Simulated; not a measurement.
# BaBeFe4O8, PBE: a self-consistent calculation at fixed positions

Program: an electronic-structure code (development build), plane waves with its own PAW datasets. The cell is a known structure type with other elements put in, then strained and with its atoms displaced. It was generated, and needn't be a real material.

## Input

Lengths are in Å, energies in eV and positions fractional. Keys for the starting density, mixing and convergence are left out.

```yaml
crystal:
  lattice:
    - [5.070661, -0.179561, -0.055855]
    - [-2.690835, 4.599877, 0.013609]
    - [-0.079573, -0.023553, 7.949899]
  atoms:
    - { symbol: Ba, position: [0.975906, 0.018516, 0.98638] }
    - { symbol: Be, position: [0.971689, 0.989978, 0.525047] }
    - { symbol: Fe, position: [0.379832, 0.660184, 0.225132] }
    - { symbol: Fe, position: [0.325147, 0.666768, 0.770094] }
    - { symbol: Fe, position: [0.640135, 0.345411, 0.748125] }
    - { symbol: Fe, position: [0.644484, 0.316927, 0.230173] }
    - { symbol: O, position: [0.281249, 0.645579, 0.022496] }
    - { symbol: O, position: [0.673578, 0.320851, 0.992891] }
    - { symbol: O, position: [0.322063, 0.013635, 0.290899] }
    - { symbol: O, position: [0.9918, 0.333266, 0.293591] }
    - { symbol: O, position: [0.691458, 0.6636, 0.308834] }
    - { symbol: O, position: [0.964465, 0.692598, 0.72972] }
    - { symbol: O, position: [0.698153, 0.030359, 0.728558] }
    - { symbol: O, position: [0.356582, 0.333315, 0.673244] }
kpoints:
  mp_grid: { grid: [4, 4, 3], shift: [0.0, 0.0, 0.5] }
magnetization:
  spin_polarized: false
scf:
  occupations: { method: fermi_dirac }
  lower_state_search: "off"
hamiltonian:
  pseudopotentials: { kind: paw }
  xc: pbe
basis:
  ecutwfc: 420
```

## Result

- Free energy: -28496.8504 eV per cell, -2035.4893 eV per atom (its zero depends on the PAW datasets)
- Energy extrapolated to zero smearing: -28496.5889 eV per cell
- Valence electrons: 124
- k-points at the start of the run: 26
- Spin: not polarised

Electrons near each atom are the smooth valence density's integral over a sphere (radii in Å: Ba 1.40, Be 1.31, Fe 1.40, O 0.95). The spheres may overlap, only waves up to 11 Å⁻¹ are summed, and the values aren't ionic charges.

| Atom | Electrons |
|---|---|
| Ba 1 | 7.42 |
| Be 2 | 1.00 |
| Fe 3 | 17.30 |
| Fe 4 | 16.04 |
| Fe 5 | 18.16 |
| Fe 6 | 17.40 |
| O 7 | 5.69 |
| O 8 | 5.59 |
| O 9 | 5.66 |
| O 10 | 5.63 |
| O 11 | 5.71 |
| O 12 | 5.71 |
| O 13 | 5.66 |
| O 14 | 5.90 |

Long-wave Fourier components of the smooth valence density, as its integral over the cell times exp(-iG·r), in electrons:

| h k l | d, Å | Re | Im |
|---|---|---|---|
| 0 0 1 | 7.948 | 15.0 | 0.60 |
| 1 -1 0 | 4.549 | -17.7 | -1.67 |
| 0 1 0 | 4.502 | -25.1 | -2.72 |
| 1 0 0 | 4.285 | -28.0 | 2.75 |
| 1 -1 -1 | 3.975 | -9.88 | 4.11 |
| 0 0 2 | 3.974 | -59.5 | -2.70 |
| 0 1 -1 | 3.929 | -1.06 | 1.62 |
| 1 -1 1 | 3.922 | -3.14 | 3.55 |
| 0 1 1 | 3.905 | -3.30 | 1.98 |
| 1 0 -1 | 3.807 | -0.88 | -4.09 |
| 1 0 1 | 3.739 | -1.64 | 2.04 |
| 1 -1 -2 | 3.016 | 15.3 | 3.59 |
| 0 1 -2 | 2.990 | 23.0 | -3.85 |
| 1 -1 2 | 2.970 | 14.0 | 2.69 |

This state isn't known to be the ground state.
